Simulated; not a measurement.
# Ag14Zn2, a composed functional: a self-consistent calculation at fixed positions

Program: an electronic-structure code (development build), plane waves with its own PAW datasets. The cell is a slab in vacuum. It was generated, and needn't be a real material.

## Input

Lengths are in Å, energies in eV and positions fractional. Keys for the starting density, mixing and convergence are left out.

```yaml
crystal:
  lattice:
    - [8.585416, 0.0, 0.0]
    - [0.094093, 5.961557, 0.0]
    - [0.0, 0.0, 21.59907107]
  atoms:
    - { symbol: Ag, position: [0.8687, 0.357766, 0.4669935] }
    - { symbol: Ag, position: [0.376706, 0.887123, 0.604521] }
    - { symbol: Ag, position: [0.125831, 0.123764, 0.39825151] }
    - { symbol: Ag, position: [0.617189, 0.622473, 0.53706699] }
    - { symbol: Ag, position: [0.127356, 0.630149, 0.39657537] }
    - { symbol: Ag, position: [0.613127, 0.143832, 0.5374011] }
    - { symbol: Ag, position: [0.624046, 0.133649, 0.39576889] }
    - { symbol: Ag, position: [0.128581, 0.641588, 0.53533049] }
    - { symbol: Ag, position: [0.623638, 0.619433, 0.39353544] }
    - { symbol: Ag, position: [0.123831, 0.151974, 0.53370559] }
    - { symbol: Ag, position: [0.875132, 0.872605, 0.46622071] }
    - { symbol: Ag, position: [0.366836, 0.402847, 0.6033397] }
    - { symbol: Ag, position: [0.37439, 0.881765, 0.46881282] }
    - { symbol: Ag, position: [0.875042, 0.384167, 0.60646456] }
    - { symbol: Zn, position: [0.373519, 0.379019, 0.46677521] }
    - { symbol: Zn, position: [0.872443, 0.890647, 0.60014254] }
kpoints:
  mp_grid: { grid: [2, 3, 1], shift: [0.0, 0.0, 0.0] }
magnetization:
  spin_polarized: false
scf:
  occupations: { method: fermi_dirac }
  lower_state_search: "off"
hamiltonian:
  pseudopotentials: { kind: paw }
  xc: { exchange: r2scan, correlation: pbe }
efield:
  axis: 3
  dipole_correction: true
basis:
  ecutwfc: 500
```

## Result

- Free energy: -113090.6632 eV per cell, -7068.1665 eV per atom (its zero depends on the PAW datasets)
- Energy extrapolated to zero smearing: -113090.5466 eV per cell
- Valence electrons: 290
- k-points at the start of the run: 4
- Spin: not polarised

Electrons near each atom are the smooth valence density's integral over a sphere (radii in Å: Ag 1.40, Zn 1.40). The spheres may overlap, only waves up to 11 Å⁻¹ are summed, and the values aren't ionic charges.

| Atom | Electrons |
|---|---|
| Ag 1 | 17.97 |
| Ag 2 | 17.93 |
| Ag 3 | 17.91 |
| Ag 4 | 17.97 |
| Ag 5 | 17.90 |
| Ag 6 | 17.97 |
| Ag 7 | 17.90 |
| Ag 8 | 17.97 |
| Ag 9 | 17.89 |
| Ag 10 | 17.98 |
| Ag 11 | 17.95 |
| Ag 12 | 17.93 |
| Ag 13 | 17.96 |
| Ag 14 | 17.88 |
| Zn 15 | 10.97 |
| Zn 16 | 10.89 |

Long-wave Fourier components of the smooth valence density, as its integral over the cell times exp(-iG·r), in electrons:

| h k l | d, Å | Re | Im |
|---|---|---|---|
| 0 0 1 | 21.599 | -254 | -1.36 |
| 0 0 2 | 10.800 | 164 | 1.21 |
| 1 0 0 | 8.584 | -2.13 | -2.25 |
| 1 0 1 | 7.977 | 5.23 | -2.22 |
| 1 0 -1 | 7.977 | -3.43 | 5.42 |
| 0 0 3 | 7.200 | -56.1 | 1.03 |
| 1 0 2 | 6.720 | -4.76 | 6.96 |
| 1 0 -2 | 6.720 | 8.97 | -6.76 |
| 0 1 0 | 5.962 | -2.66 | -2.90 |
| 0 1 1 | 5.747 | 3.97 | -2.49 |
| 0 1 -1 | 5.747 | -1.79 | 6.79 |
| 1 0 3 | 5.516 | 1.64 | -10.6 |
| 1 0 -3 | 5.516 | -12.0 | 6.35 |
| 0 0 4 | 5.400 | -27.1 | -4.70 |

This state isn't known to be the ground state.
